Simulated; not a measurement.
# Ge2Os2S2, RPBE: a self-consistent calculation at fixed positions

Program: an electronic-structure code (development build), plane waves with its own PAW datasets. The cell is a known structure type with other elements put in, at an estimated volume. It was generated, and needn't be a real material.

## Input

Lengths are in Å, energies in eV and positions fractional. Keys for the starting density, mixing and convergence are left out.

```yaml
crystal:
  lattice:
    - [0.0, 3.596972, 0.0]
    - [3.596972, 0.0, 0.0]
    - [1.798486, 1.798486, -7.821458]
  atoms:
    - { symbol: Ge, position: [0.5, 0.0, 0.0] }
    - { symbol: Ge, position: [0.0, 0.5, 0.0] }
    - { symbol: Os, position: [0.1394, 0.1394, 0.7212], spin: 2, spin_axis: [0.96882, 0.22397, -0.10594] }
    - { symbol: Os, position: [0.8606, 0.8606, 0.2788], spin: 2, spin_axis: [0.61554, 0.25676, -0.74511] }
    - { symbol: S, position: [0.3113, 0.3113, 0.3774] }
    - { symbol: S, position: [0.6887, 0.6887, 0.6226] }
kpoints:
  mp_grid: { grid: [5, 5, 3], shift: [0.5, 0.5, 0.5] }
magnetization:
  noncollinear: true
  spin_orbit: false
scf:
  occupations: { method: methfessel_paxton, width: 0.2624 }
hamiltonian:
  pseudopotentials: { kind: paw }
  xc: rpbe
basis:
  ecutwfc: 420
```

## Result

- Free energy: -33203.3853 eV per cell, -5533.8975 eV per atom (its zero depends on the PAW datasets)
- Energy extrapolated to zero smearing: -33203.3821 eV per cell
- Valence electrons: 72
- k-points at the start of the run: 24
- Spin: spinor wavefunctions
- Total spin moment of the cell: about (-1.1, -0.3, 0.6) μB

Electrons near each atom are the smooth valence density's integral over a sphere (radii in Å: Ge 1.40, Os 1.40, S 1.32). The spheres may overlap, only waves up to 11 Å⁻¹ are summed, and the values aren't ionic charges. The spin moments are the program's own, under a smooth weight round each atom that overlaps its neighbours', so an atom can show some of a neighbour's spin and they needn't add up to the total.

| Atom | Electrons | Spin moment (x, y, z), μB |
|---|---|---|
| Ge 1 | 13.14 | -0.03, -0.01, 0.01 |
| Ge 2 | 13.14 | -0.03, -0.01, 0.01 |
| Os 3 | 14.52 | -0.37, -0.11, 0.20 |
| Os 4 | 14.52 | -0.37, -0.11, 0.20 |
| S 5 | 5.22 | -0.01, -0.01, 0.01 |
| S 6 | 5.22 | -0.01, -0.01, 0.01 |

Long-wave Fourier components of the smooth valence density, as its integral over the cell times exp(-iG·r), in electrons:

| h k l | d, Å | Re | Im |
|---|---|---|---|
| 0 0 1 | 7.822 | 13.3 | 0.00 |
| 0 0 2 | 3.911 | 1.05 | 0.00 |
| 0 1 0 | 3.506 | 11.0 | 0.00 |
| 0 1 1 | 3.506 | 11.0 | 0.00 |
| 1 0 0 | 3.506 | 11.0 | 0.00 |
| 1 0 1 | 3.506 | 11.0 | 0.00 |
| 0 1 2 | 2.961 | -11.0 | 0.00 |
| 0 1 -1 | 2.961 | -11.0 | 0.00 |
| 1 0 2 | 2.961 | -11.0 | 0.00 |
| 1 0 -1 | 2.961 | -11.0 | 0.00 |
| 0 0 3 | 2.607 | 28.1 | 0.00 |
| 1 1 1 | 2.543 | 1.17 | 0.00 |
| 1 -1 0 | 2.543 | 1.17 | 0.00 |
| 1 1 0 | 2.419 | -21.6 | 0.00 |

This state isn't known to be the ground state.
